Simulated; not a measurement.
# Sr2S2Li2F2, r2SCAN: a self-consistent calculation at fixed positions

Program: an electronic-structure code (development build), plane waves with its own PAW datasets. The cell is a known structure type with other elements put in, then strained and with its atoms displaced. It was generated, and needn't be a real material.

## Input

Lengths are in Å, energies in eV and positions fractional. Keys for the starting density, mixing and convergence are left out.

```yaml
crystal:
  lattice:
    - [4.023834, 0.087191, 0.050867]
    - [0.087191, 3.914059, 0.032287]
    - [0.111339, 0.070672, 8.983828]
  atoms:
    - { symbol: Sr, position: [0.254861, 0.253314, 0.1729] }
    - { symbol: Sr, position: [0.748036, 0.737142, 0.829704] }
    - { symbol: S, position: [0.249638, 0.262214, 0.664934] }
    - { symbol: S, position: [0.760701, 0.73988, 0.336089] }
    - { symbol: Li, position: [0.240107, 0.777119, 0.000865] }
    - { symbol: Li, position: [0.749595, 0.259602, 0.011428] }
    - { symbol: F, position: [0.262311, 0.718584, 0.505514] }
    - { symbol: F, position: [0.760365, 0.240885, 0.499243] }
kpoints:
  mp_grid: { grid: [5, 5, 2], shift: [0.0, 0.5, 0.5] }
magnetization:
  spin_polarized: false
scf:
  occupations: { method: fermi_dirac, width: 0.0851 }
  lower_state_search: "off"
hamiltonian:
  pseudopotentials: { kind: paw }
  xc: r2scan
basis:
  ecutwfc: 500
```

## Result

- Free energy: -10944.5328 eV per cell, -1368.0666 eV per atom (its zero depends on the PAW datasets)
- Energy extrapolated to zero smearing: -10944.4714 eV per cell
- Valence electrons: 52
- k-points at the start of the run: 25
- Spin: not polarised

Electrons near each atom are the smooth valence density's integral over a sphere (radii in Å: Sr 1.40, S 1.32, Li 1.40, F 0.96). The spheres may overlap, only waves up to 11 Å⁻¹ are summed, and the values aren't ionic charges.

| Atom | Electrons |
|---|---|
| Sr 1 | 8.16 |
| Sr 2 | 8.14 |
| S 3 | 4.92 |
| S 4 | 4.92 |
| Li 5 | 3.00 |
| Li 6 | 3.01 |
| F 7 | 6.58 |
| F 8 | 6.59 |

Long-wave Fourier components of the smooth valence density, as its integral over the cell times exp(-iG·r), in electrons:

| h k l | d, Å | Re | Im |
|---|---|---|---|
| 0 0 1 | 8.981 | -5.51 | -0.06 |
| 0 0 2 | 4.490 | 5.67 | -0.56 |
| 1 0 0 | 4.020 | 0.07 | 0.03 |
| 0 1 0 | 3.911 | -1.73 | -0.17 |
| 1 0 1 | 3.703 | -3.63 | -0.08 |
| 1 0 -1 | 3.636 | 3.50 | 0.15 |
| 0 1 1 | 3.606 | -3.26 | -0.26 |
| 0 1 -1 | 3.566 | 5.19 | 0.52 |
| 1 0 2 | 3.032 | -12.2 | 0.40 |
| 0 0 3 | 2.994 | -11.3 | 0.27 |
| 0 1 2 | 2.972 | -11.5 | -0.14 |
| 1 0 -2 | 2.959 | 11.8 | -0.09 |
| 0 1 -2 | 2.927 | 11.2 | 0.17 |
| 1 1 0 | 2.866 | 0.83 | 0.32 |

This state isn't known to be the ground state.
